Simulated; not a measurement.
# Yb8, PBE: a self-consistent calculation at fixed positions

Program: an electronic-structure code (development build), plane waves with its own PAW datasets. The cell is strained, with displaced atoms. It was generated, and needn't be a real material.

## Input

Lengths are in Å, energies in eV and positions fractional. Keys for the starting density, mixing and convergence are left out.

```yaml
crystal:
  lattice:
    - [-2.698188, 5.436135, 2.705611]
    - [5.475329, 0.026446, 5.437284]
    - [2.743353, 5.454854, -2.697885]
  atoms:
    - { symbol: Yb, position: [0.999366, 0.987281, 0.029439] }
    - { symbol: Yb, position: [0.987417, 0.527967, 0.992184] }
    - { symbol: Yb, position: [0.524971, 0.473374, 0.510383] }
    - { symbol: Yb, position: [0.509867, 0.736051, 0.997334] }
    - { symbol: Yb, position: [0.525204, 0.996837, 0.508385] }
    - { symbol: Yb, position: [0.502489, 0.25928, 0.033171] }
    - { symbol: Yb, position: [0.973065, 0.215629, 0.537639] }
    - { symbol: Yb, position: [0.006726, 0.779527, 0.517612] }
kpoints:
  mp_grid: { grid: [3, 3, 3], shift: [0.5, 0.5, 0.0] }
magnetization:
  spin_polarized: false
scf:
  occupations: { method: fermi_dirac }
  lower_state_search: "off"
hamiltonian:
  pseudopotentials: { kind: paw }
  xc: pbe
basis:
  ecutwfc: 420
```

## Result

- Free energy: -110359.7714 eV per cell, -13794.9714 eV per atom (its zero depends on the PAW datasets)
- Energy extrapolated to zero smearing: -110359.4175 eV per cell
- Valence electrons: 192
- k-points at the start of the run: 14
- Spin: not polarised

Electrons near each atom are the smooth valence density's integral over a sphere (radii in Å: Yb 1.40). The spheres may overlap, only waves up to 11 Å⁻¹ are summed, and the values aren't ionic charges.

| Atom | Electrons |
|---|---|
| Yb 1 | 21.96 |
| Yb 2 | 21.96 |
| Yb 3 | 21.95 |
| Yb 4 | 21.96 |
| Yb 5 | 21.97 |
| Yb 6 | 21.95 |
| Yb 7 | 21.97 |
| Yb 8 | 21.98 |

Long-wave Fourier components of the smooth valence density, as its integral over the cell times exp(-iG·r), in electrons:

| h k l | d, Å | Re | Im |
|---|---|---|---|
| 0 1 0 | 7.716 | 6.26 | 2.51 |
| 0 0 1 | 6.284 | -0.06 | 2.98 |
| 1 0 0 | 6.256 | 0.20 | 13.0 |
| 1 0 1 | 5.445 | -0.66 | 0.10 |
| 0 1 1 | 4.896 | -13.1 | 4.68 |
| 1 -1 0 | 4.864 | 7.60 | -9.54 |
| 1 1 0 | 4.855 | 14.4 | 7.59 |
| 0 1 -1 | 4.850 | -9.48 | 11.2 |
| 1 1 1 | 4.463 | -3.56 | -3.59 |
| 1 -1 1 | 4.435 | -5.57 | -7.13 |
| 0 2 0 | 3.858 | 0.98 | 1.28 |
| 1 0 -1 | 3.834 | 1.42 | -10.3 |
| 1 -1 -1 | 3.443 | 6.89 | 0.67 |
| 1 1 -1 | 3.424 | -15.0 | 1.06 |

This state isn't known to be the ground state.
